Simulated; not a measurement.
# Ba2Au2, a composed functional: a self-consistent calculation at fixed positions

Program: an electronic-structure code (development build), plane waves with its own PAW datasets. The cell is a known structure type with other elements put in, then strained and with its atoms displaced. It was generated, and needn't be a real material.

## Input

Lengths are in Å, energies in eV and positions fractional. Keys for the starting density, mixing and convergence are left out.

```yaml
crystal:
  lattice:
    - [4.98702, -0.074897, -0.055136]
    - [-0.074897, 5.194575, 0.028463]
    - [-0.044996, 0.023229, 4.186001]
  atoms:
    - { symbol: Ba, position: [0.99225, 0.549275, 0.490903] }
    - { symbol: Ba, position: [0.472961, 0.989332, 0.455482] }
    - { symbol: Au, position: [0.04992, 0.993198, 0.956919] }
    - { symbol: Au, position: [0.493779, 0.519816, 0.003893] }
kpoints:
  mp_grid: { grid: [3, 2, 3], shift: [0, 0, 0] }
magnetization:
  spin_polarized: false
scf:
  occupations: { method: fermi_dirac, width: 0.0156 }
hamiltonian:
  pseudopotentials: { kind: paw }
  xc:
    exchange: hjs_pbesol
    correlation: pbesol
    exx: { coeff: 0.267, omega: 0.249 }
basis:
  ecutwfc: 420
```

## Result

The hybrid ran on the mesh above. Its free energy and density were then corrected to a 4×4×4 mesh, by adding the change that a PBEsol run showed between the two meshes.

- Free energy: -37885.0839 eV per cell, -9471.2710 eV per atom (its zero depends on the PAW datasets)
- Valence electrons: 58
- k-points at the start of the run: 10
- Spin: not polarised

Electrons near each atom are the smooth valence density's integral over a sphere (radii in Å: Ba 1.40, Au 1.40). The spheres may overlap, only waves up to 11 Å⁻¹ are summed, and the values aren't ionic charges.

| Atom | Electrons |
|---|---|
| Ba 1 | 7.46 |
| Ba 2 | 7.48 |
| Au 3 | 17.94 |
| Au 4 | 17.91 |

Long-wave Fourier components of the smooth valence density, as its integral over the cell times exp(-iG·r), in electrons:

| h k l | d, Å | Re | Im |
|---|---|---|---|
| 0 1 0 | 5.193 | 0.41 | 5.19 |
| 1 0 0 | 4.985 | -0.69 | -6.30 |
| 0 0 1 | 4.185 | 18.3 | 1.76 |
| 1 -1 0 | 3.650 | 17.3 | -4.66 |
| 1 1 0 | 3.545 | 17.7 | -4.64 |
| 0 1 1 | 3.275 | -0.36 | 3.47 |
| 0 1 -1 | 3.242 | -0.43 | -2.17 |
| 1 0 -1 | 3.240 | -2.09 | -8.10 |
| 1 0 1 | 3.172 | -0.35 | 0.56 |
| 1 -1 -1 | 2.783 | 25.2 | -4.03 |
| 1 -1 1 | 2.720 | 26.3 | 2.68 |
| 1 1 -1 | 2.716 | 25.1 | -7.13 |
| 1 1 1 | 2.694 | 26.1 | -0.40 |
| 0 2 0 | 2.596 | 24.4 | -2.73 |

This state isn't known to be the ground state.
